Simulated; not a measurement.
# Th2Os4, r2SCANh: a self-consistent calculation at fixed positions

Program: an electronic-structure code (development build), plane waves with its own PAW datasets. The cell is a known structure type with other elements put in, at an estimated volume. It was generated, and needn't be a real material.

## Input

Lengths are in Å, energies in eV and positions fractional. Keys for the starting density, mixing and convergence are left out.

```yaml
crystal:
  lattice:
    - [0.0, 3.785957, 3.785957]
    - [3.785957, 0.0, 3.785957]
    - [3.785957, 3.785957, 0.0]
  atoms:
    - { symbol: Th, position: [0.0, 0.0, 0.0] }
    - { symbol: Th, position: [0.25, 0.25, 0.25] }
    - { symbol: Os, position: [0.625, 0.625, 0.625] }
    - { symbol: Os, position: [0.125, 0.625, 0.625] }
    - { symbol: Os, position: [0.625, 0.625, 0.125] }
    - { symbol: Os, position: [0.625, 0.125, 0.625] }
kpoints:
  mp_grid: { grid: [3, 3, 3], shift: [0, 0, 0] }
magnetization:
  spin_polarized: false
scf:
  occupations: { method: fermi_dirac, width: 0.1057 }
hamiltonian:
  pseudopotentials: { kind: paw }
  xc: r2scanh
basis:
  ecutwfc: 500
```

## Result

The hybrid ran on the mesh above. Its free energy and density were then corrected to a 4×4×4 mesh, by adding the change that an r2SCAN run showed between the two meshes.

- Free energy: -72071.5667 eV per cell, -12011.9278 eV per atom (its zero depends on the PAW datasets)
- Valence electrons: 88
- k-points at the start of the run: 4
- Spin: not polarised

Electrons near each atom are the smooth valence density's integral over a sphere (radii in Å: Th 1.40, Os 1.40). The spheres may overlap, only waves up to 11 Å⁻¹ are summed, and the values aren't ionic charges.

| Atom | Electrons |
|---|---|
| Th 1 | 8.73 |
| Th 2 | 8.73 |
| Os 3 | 15.16 |
| Os 4 | 15.16 |
| Os 5 | 15.16 |
| Os 6 | 15.16 |

Long-wave Fourier components of the smooth valence density, as its integral over the cell times exp(-iG·r), in electrons:

| h k l | d, Å | Re | Im |
|---|---|---|---|
| 0 1 0 | 4.372 | -10.4 | 10.4 |
| 1 0 0 | 4.372 | -10.4 | 10.4 |
| 0 0 1 | 4.372 | -10.4 | 10.4 |
| 1 1 1 | 4.372 | -10.4 | -10.4 |
| 1 -1 0 | 2.677 | 5.64 | 0.00 |
| 0 1 -1 | 2.677 | 5.64 | 0.00 |
| 1 0 -1 | 2.677 | 5.64 | 0.00 |
| 1 2 1 | 2.677 | 5.64 | 0.00 |
| 2 1 1 | 2.677 | 5.64 | 0.00 |
| 1 1 2 | 2.677 | 5.64 | 0.00 |
| 1 -1 1 | 2.283 | 10.9 | -10.9 |
| 1 -1 -1 | 2.283 | 10.9 | 10.9 |
| 0 2 1 | 2.283 | 10.9 | 10.9 |
| 1 1 -1 | 2.283 | 10.9 | -10.9 |

This state isn't known to be the ground state.
